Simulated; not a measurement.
# As8H24Be, r2SCAN: a self-consistent calculation at fixed positions

Program: an electronic-structure code (development build), plane waves with its own PAW datasets. The cell is a crystal's, with a point defect. It was generated, and needn't be a real material.

## Input

Lengths are in Å, energies in eV and positions fractional. Keys for the starting density, mixing and convergence are left out.

```yaml
crystal:
  lattice:
    - [6.789931, -0.298879, -6.896425]
    - [0.092453, 6.426652, 0.391332]
    - [6.696086, 0.483784, 6.802579]
  atoms:
    - { symbol: As, position: [0.997929, 0.249669, 0.253792] }
    - { symbol: As, position: [0.502921, 0.244023, 0.750005] }
    - { symbol: As, position: [0.249206, 0.751962, 0.000386] }
    - { symbol: As, position: [0.750082, 0.750464, 0.50005] }
    - { symbol: As, position: [0.252468, 0.750354, 0.499113] }
    - { symbol: As, position: [0.75169, 0.743457, 0.001602] }
    - { symbol: As, position: [0.005218, 0.250813, 0.753184] }
    - { symbol: As, position: [0.49919, 0.248486, 0.25172] }
    - { symbol: H, position: [0.08693, 0.501672, 0.090716] }
    - { symbol: H, position: [0.590168, 0.49933, 0.592227] }
    - { symbol: H, position: [0.253195, 0.685541, 0.749399] }
    - { symbol: H, position: [0.752729, 0.685811, 0.249451] }
    - { symbol: H, position: [0.411299, 0.493818, 0.409106] }
    - { symbol: H, position: [0.904471, 0.498009, 0.909149] }
    - { symbol: H, position: [0.250394, 0.321494, 0.748728] }
    - { symbol: H, position: [0.747393, 0.31373, 0.249714] }
    - { symbol: H, position: [0.249319, 0.177217, 0.751035] }
    - { symbol: H, position: [0.752354, 0.183733, 0.250716] }
    - { symbol: H, position: [0.40693, 0.998369, 0.089944] }
    - { symbol: H, position: [0.909334, 0.006716, 0.589622] }
    - { symbol: H, position: [0.248534, 0.817064, 0.750513] }
    - { symbol: H, position: [0.752149, 0.816133, 0.253524] }
    - { symbol: H, position: [0.092225, 0.998751, 0.409072] }
    - { symbol: H, position: [0.591282, 0.996038, 0.906113] }
    - { symbol: H, position: [0.159189, 0.505204, 0.155528] }
    - { symbol: H, position: [0.658346, 0.497591, 0.658148] }
    - { symbol: H, position: [0.160066, 0.000106, 0.343706] }
    - { symbol: H, position: [0.660267, 0.002811, 0.841959] }
    - { symbol: H, position: [0.341733, 0.49852, 0.342643] }
    - { symbol: H, position: [0.84192, 0.506867, 0.842256] }
    - { symbol: H, position: [0.345513, 0.996014, 0.159421] }
    - { symbol: H, position: [0.842303, 0.005785, 0.660391] }
    - { symbol: Be, position: [0.751175, 0.290385, 0.543731] }
kpoints:
  mp_grid: { grid: [2, 3, 2], shift: [0.5, 0.0, 0.0] }
magnetization:
  spin_polarized: false
scf:
  occupations: { method: fermi_dirac }
  lower_state_search: "off"
hamiltonian:
  pseudopotentials: { kind: paw }
  xc: r2scan
total_charge: 1
basis:
  ecutwfc: 500
```

## Result

- Free energy: -39358.4660 eV per cell, -1192.6808 eV per atom (its zero depends on the PAW datasets)
- Energy extrapolated to zero smearing: -39358.1208 eV per cell
- Valence electrons: 145
- k-points at the start of the run: 6
- Spin: not polarised

Electrons near each atom are the smooth valence density's integral over a sphere (radii in Å: As 1.40, H 0.66, Be 1.31). The spheres may overlap, only waves up to 11 Å⁻¹ are summed, and the values aren't ionic charges.

| Atom | Electrons |
|---|---|
| As 1 | 13.52 |
| As 2 | 13.54 |
| As 3 | 13.51 |
| As 4 | 13.55 |
| As 5 | 13.46 |
| As 6 | 13.46 |
| As 7 | 13.46 |
| As 8 | 13.45 |
| H 9 | 0.61 |
| H 10 | 0.64 |
| H 11 | 0.67 |
| H 12 | 0.68 |
| H 13 | 0.62 |
| H 14 | 0.66 |
| H 15 | 0.63 |
| H 16 | 0.68 |
| H 17 | 0.63 |
| H 18 | 0.68 |
| H 19 | 0.64 |
| H 20 | 0.61 |
| H 21 | 0.67 |
| H 22 | 0.68 |
| H 23 | 0.62 |
| H 24 | 0.63 |
| H 25 | 0.62 |
| H 26 | 0.64 |
| H 27 | 0.62 |
| H 28 | 0.62 |
| H 29 | 0.62 |
| H 30 | 0.65 |
| H 31 | 0.64 |
| H 32 | 0.61 |
| Be 33 | 0.98 |

Long-wave Fourier components of the smooth valence density, as its integral over the cell times exp(-iG·r), in electrons:

| h k l | d, Å | Re | Im |
|---|---|---|---|
| 1 0 0 | 9.662 | 0.01 | 1.64 |
| 0 0 1 | 9.505 | -1.84 | 0.25 |
| 1 0 -1 | 6.812 | 0.58 | -1.31 |
| 1 0 1 | 6.740 | 0.51 | -1.37 |
| 0 1 0 | 6.392 | -0.08 | -1.27 |
| 0 1 1 | 5.577 | 0.44 | 1.60 |
| 1 -1 0 | 5.491 | -1.77 | -1.09 |
| 1 1 0 | 5.184 | 0.49 | -1.02 |
| 0 1 -1 | 5.068 | -0.72 | 1.06 |
| 1 -1 -1 | 4.962 | -5.23 | -0.20 |
| 2 0 0 | 4.831 | -6.96 | -0.08 |
| 0 0 2 | 4.753 | -5.07 | 0.74 |
| 1 1 1 | 4.707 | -6.59 | -0.54 |
| 1 -1 1 | 4.572 | -4.92 | -1.25 |

This state isn't known to be the ground state.
